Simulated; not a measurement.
# Be2Si, r2SCANh: a self-consistent calculation at fixed positions

Program: an electronic-structure code (development build), plane waves with its own PAW datasets. The cell is a known structure type with other elements put in, at an estimated volume. It was generated, and needn't be a real material.

## Input

Lengths are in Å, energies in eV and positions fractional. Keys for the starting density, mixing and convergence are left out.

```yaml
crystal:
  lattice:
    - [0.0, 2.629678, 2.629678]
    - [2.629678, 0.0, 2.629678]
    - [2.629678, 2.629678, 0.0]
  atoms:
    - { symbol: Be, position: [0.25, 0.25, 0.25] }
    - { symbol: Be, position: [0.75, 0.75, 0.75] }
    - { symbol: Si, position: [0.0, 0.0, 0.0] }
kpoints:
  mp_grid: { grid: [4, 4, 4], shift: [0, 0, 0] }
magnetization:
  spin_polarized: false
scf:
  occupations: { method: fermi_dirac }
hamiltonian:
  pseudopotentials: { kind: paw }
  xc: r2scanh
basis:
  ecutwfc: 500
```

## Result

The hybrid ran on the mesh above. Its free energy and density were then corrected to a 6×6×6 mesh, by adding the change that an r2SCAN run showed between the two meshes.

- Free energy: -824.8673 eV per cell, -274.9558 eV per atom (its zero depends on the PAW datasets)
- Valence electrons: 8
- k-points at the start of the run: 8
- Spin: not polarised

Electrons near each atom are the smooth valence density's integral over a sphere (radii in Å: Be 1.31, Si 1.40). The spheres may overlap, only waves up to 11 Å⁻¹ are summed, and the values aren't ionic charges.

| Atom | Electrons |
|---|---|
| Be 1 | 2.06 |
| Be 2 | 2.06 |
| Si 3 | 3.81 |

Long-wave Fourier components of the smooth valence density, as its integral over the cell times exp(-iG·r), in electrons:

| h k l | d, Å | Re | Im |
|---|---|---|---|
| 0 0 1 | 3.037 | 1.17 | 0.00 |
| 0 1 0 | 3.037 | 1.17 | 0.00 |
| 1 0 0 | 3.037 | 1.17 | 0.00 |
| 1 1 1 | 3.037 | 1.17 | 0.00 |
| 0 1 -1 | 1.859 | -0.16 | 0.00 |
| 1 0 -1 | 1.859 | -0.16 | 0.00 |
| 1 1 2 | 1.859 | -0.16 | 0.00 |
| 1 2 1 | 1.859 | -0.16 | 0.00 |
| 1 -1 0 | 1.859 | -0.16 | 0.00 |
| 2 1 1 | 1.859 | -0.16 | 0.00 |
| 0 1 2 | 1.586 | -0.26 | 0.00 |
| 0 2 1 | 1.586 | -0.26 | 0.00 |
| 1 0 2 | 1.586 | -0.26 | 0.00 |
| 1 1 -1 | 1.586 | -0.26 | 0.00 |

This state isn't known to be the ground state.
